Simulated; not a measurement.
# K2MnSSeO6, PBE: a self-consistent calculation at fixed positions

Program: an electronic-structure code (development build), plane waves with its own PAW datasets. The cell is a crystal's, with a point defect. It was generated, and needn't be a real material.

## Input

Lengths are in Å, energies in eV and positions fractional. Keys for the starting density, mixing and convergence are left out.

```yaml
crystal:
  lattice:
    - [2.835656, 4.871958, -0.026947]
    - [-2.679157, 4.781603, -0.001679]
    - [-0.080168, -3.236168, 6.110575]
  atoms:
    - { symbol: K, position: [0.186919, 0.17026, 0.565988] }
    - { symbol: K, position: [0.810131, 0.779487, 0.420488] }
    - { symbol: Mn, position: [0.000279, 0.993117, 0.012049] }
    - { symbol: S, position: [0.615278, 0.648088, 0.882198] }
    - { symbol: Se, position: [0.368974, 0.374433, 0.114726] }
    - { symbol: O, position: [0.74672, 0.272942, 0.761436] }
    - { symbol: O, position: [0.741147, 0.763363, 0.784029] }
    - { symbol: O, position: [0.256649, 0.77841, 0.772406] }
    - { symbol: O, position: [0.249685, 0.713817, 0.227763] }
    - { symbol: O, position: [0.735046, 0.215358, 0.228256] }
    - { symbol: O, position: [0.251377, 0.250427, 0.234544] }
kpoints:
  mp_grid: { grid: [4, 4, 3], shift: [0.0, 0.0, 0.0] }
magnetization:
  spin_polarized: false
scf:
  occupations: { method: fermi_dirac }
  lower_state_search: "off"
hamiltonian:
  pseudopotentials: { kind: paw }
  xc: pbe
basis:
  ecutwfc: 420
```

## Result

- Free energy: -16747.3661 eV per cell, -1522.4878 eV per atom (its zero depends on the PAW datasets)
- Energy extrapolated to zero smearing: -16747.2461 eV per cell
- Valence electrons: 91
- k-points at the start of the run: 26
- Spin: not polarised

Electrons near each atom are the smooth valence density's integral over a sphere (radii in Å: K 1.40, Mn 1.40, S 1.32, Se 1.40, O 0.95). The spheres may overlap, only waves up to 11 Å⁻¹ are summed, and the values aren't ionic charges.

| Atom | Electrons |
|---|---|
| K 1 | 7.87 |
| K 2 | 7.86 |
| Mn 3 | 14.31 |
| S 4 | 6.60 |
| Se 5 | 17.14 |
| O 6 | 5.61 |
| O 7 | 5.76 |
| O 8 | 5.66 |
| O 9 | 5.90 |
| O 10 | 5.72 |
| O 11 | 5.73 |

Long-wave Fourier components of the smooth valence density, as its integral over the cell times exp(-iG·r), in electrons:

| h k l | d, Å | Re | Im |
|---|---|---|---|
| 0 0 1 | 6.101 | 18.5 | -7.85 |
| 1 0 0 | 4.680 | 4.67 | -6.99 |
| 1 1 -1 | 4.672 | 1.89 | 8.66 |
| 0 1 0 | 4.577 | 6.06 | -5.05 |
| 1 0 -1 | 4.308 | 11.9 | -7.47 |
| 1 1 0 | 4.258 | 11.7 | 9.11 |
| 0 1 -1 | 4.187 | 12.7 | -8.24 |
| 1 1 -2 | 3.330 | -12.2 | 3.70 |
| 1 0 1 | 3.312 | -11.7 | -1.89 |
| 0 1 1 | 3.294 | -10.7 | 1.09 |
| 0 0 2 | 3.050 | -7.58 | -8.89 |
| 1 0 -2 | 2.938 | 30.4 | -5.18 |
| 1 1 1 | 2.908 | 31.4 | 8.43 |
| 0 1 -2 | 2.886 | 29.6 | -3.86 |

This state isn't known to be the ground state.
